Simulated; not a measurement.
# SmAs, a composed functional: a self-consistent calculation at fixed positions

Program: an electronic-structure code (development build), plane waves with its own PAW datasets. The cell matches entry 9008714 of the Crystallography Open Database, at 1.008 times its volume per atom.

## Input

Lengths are in Å, energies in eV and positions fractional. Keys for the starting density, mixing and convergence are left out.

```yaml
crystal:
  lattice:
    - [0.0, 2.968735, 2.968735]
    - [2.968735, 0.0, 2.968735]
    - [2.968735, 2.968735, 0.0]
  atoms:
    - { symbol: Sm, position: [0.0, 0.0, 0.0], spin: 5.0 }
    - { symbol: As, position: [0.5, 0.5, 0.5], spin: 0.0 }
kpoints:
  mp_grid: { grid: [5, 5, 5], shift: [0, 0, 0] }
magnetization:
  spin_polarized: true
scf:
  occupations: { method: fermi_dirac }
hamiltonian:
  pseudopotentials: { kind: paw }
  xc:
    exchange: pbe
    correlation: pbe
    exx: { coeff: 0.322, omega: 0.206 }
basis:
  ecutwfc: 420
```

## Result

- Free energy: -13108.0053 eV per cell, -6554.0026 eV per atom (its zero depends on the PAW datasets)
- Energy extrapolated to zero smearing: -13108.0020 eV per cell
- Valence electrons: 31
- k-points at the start of the run: 10
- Spin: collinear
- Total spin moment of the cell: about 5.0 μB

Electrons near each atom are the smooth valence density's integral over a sphere (radii in Å: Sm 1.40, As 1.40). The spheres may overlap, only waves up to 11 Å⁻¹ are summed, and the values aren't ionic charges. The spin moments are the program's own, from other spheres that don't overlap.

| Atom | Electrons | Spin moment, μB |
|---|---|---|
| Sm 1 | 13.51 | 5.05 |
| As 2 | 14.29 | -0.08 |

Long-wave Fourier components of the smooth valence density, as its integral over the cell times exp(-iG·r), in electrons:

| h k l | d, Å | Re | Im |
|---|---|---|---|
| 0 0 1 | 3.428 | -1.41 | 0.00 |
| 0 1 0 | 3.428 | -1.41 | 0.00 |
| 1 0 0 | 3.428 | -1.41 | 0.00 |
| 1 1 1 | 3.428 | -1.41 | 0.00 |
| 0 1 1 | 2.969 | 18.5 | 0.00 |
| 1 0 1 | 2.969 | 18.5 | 0.00 |
| 1 1 0 | 2.969 | 18.5 | 0.00 |
| 1 2 1 | 2.099 | 12.9 | 0.00 |
| 2 1 1 | 2.099 | 12.9 | 0.00 |
| 0 1 -1 | 2.099 | 12.9 | 0.00 |
| 1 0 -1 | 2.099 | 12.9 | 0.00 |
| 1 1 2 | 2.099 | 12.9 | 0.00 |
| 1 -1 0 | 2.099 | 12.9 | 0.00 |
| 0 1 2 | 1.790 | -2.19 | 0.00 |

This state isn't known to be the ground state. An open f shell has many self-consistent states, and a run often ends in a higher one.
